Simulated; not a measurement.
# Na4O8Cr2, a composed functional: a self-consistent calculation at fixed positions

Program: an electronic-structure code (development build), plane waves with its own PAW datasets. The cell matches entry 2107101 of the Crystallography Open Database, at 0.966 times its volume per atom.

## Input

Lengths are in Å, energies in eV and positions fractional. Keys for the starting density, mixing and convergence are left out.

```yaml
crystal:
  lattice:
    - [2.89759781, 4.57278699, 0.0]
    - [2.89759781, -4.57278699, 0.0]
    - [0.0, 0.0, -7.06357432]
  atoms:
    - { symbol: Na, position: [0.1882, 0.8118, 0.75] }
    - { symbol: Na, position: [0.8118, 0.1882, 0.25] }
    - { symbol: O, position: [0.72758, 0.81244, 0.75] }
    - { symbol: O, position: [0.27242, 0.18756, 0.25] }
    - { symbol: O, position: [0.81244, 0.72758, 0.25] }
    - { symbol: O, position: [0.18756, 0.27242, 0.75] }
    - { symbol: O, position: [0.24929, 0.75071, 0.43598] }
    - { symbol: O, position: [0.75071, 0.24929, 0.93598] }
    - { symbol: O, position: [0.75071, 0.24929, 0.56402] }
    - { symbol: O, position: [0.24929, 0.75071, 0.06402] }
    - { symbol: Na, position: [0.5, 0.5, 0.0] }
    - { symbol: Na, position: [0.5, 0.5, 0.5] }
    - { symbol: Cr, position: [0.85361, 0.14639, 0.75] }
    - { symbol: Cr, position: [0.14639, 0.85361, 0.25] }
kpoints:
  mp_grid: { grid: [4, 4, 3], shift: [0.0, 0.0, 0.0] }
magnetization:
  spin_polarized: false
scf:
  occupations: { method: fermi_dirac }
  lower_state_search: "off"
hamiltonian:
  pseudopotentials: { kind: paw }
  xc:
    exchange: { pbe: { weight: 1.0, kappa: 0.499, mu: 0.218 } }
    correlation: pbe
basis:
  ecutwfc: 420
```

## Result

- Free energy: -17210.3134 eV per cell, -1229.3081 eV per atom (its zero depends on the PAW datasets)
- Energy extrapolated to zero smearing: -17210.3134 eV per cell
- Valence electrons: 112
- k-points at the start of the run: 14
- Spin: not polarised

Electrons near each atom are the smooth valence density's integral over a sphere (radii in Å: Na 1.40, O 0.95, Cr 1.40). The spheres may overlap, only waves up to 11 Å⁻¹ are summed, and the values aren't ionic charges.

| Atom | Electrons |
|---|---|
| Na 1 | 8.33 |
| Na 2 | 8.33 |
| O 3 | 5.71 |
| O 4 | 5.71 |
| O 5 | 5.71 |
| O 6 | 5.71 |
| O 7 | 5.72 |
| O 8 | 5.72 |
| O 9 | 5.72 |
| O 10 | 5.72 |
| Na 11 | 8.41 |
| Na 12 | 8.41 |
| Cr 13 | 17.24 |
| Cr 14 | 17.24 |

Long-wave Fourier components of the smooth valence density, as its integral over the cell times exp(-iG·r), in electrons:

| h k l | d, Å | Re | Im |
|---|---|---|---|
| 0 1 0 | 4.895 | 7.02 | 0.00 |
| 1 0 0 | 4.895 | 7.02 | 0.00 |
| 1 -1 0 | 4.573 | -4.50 | 0.00 |
| 0 1 1 | 4.023 | 12.2 | 0.00 |
| 0 1 -1 | 4.023 | -12.2 | 0.00 |
| 1 0 1 | 4.023 | -12.2 | 0.00 |
| 1 0 -1 | 4.023 | 12.2 | 0.00 |
| 1 -1 1 | 3.839 | -20.4 | 0.00 |
| 1 -1 -1 | 3.839 | 20.4 | 0.00 |
| 0 0 2 | 3.532 | -26.0 | 0.00 |
| 1 1 0 | 2.898 | 44.7 | 0.00 |
| 0 1 2 | 2.864 | -30.9 | 0.00 |
| 0 1 -2 | 2.864 | -30.9 | 0.00 |
| 1 0 2 | 2.864 | -30.9 | 0.00 |

This state isn't known to be the ground state.
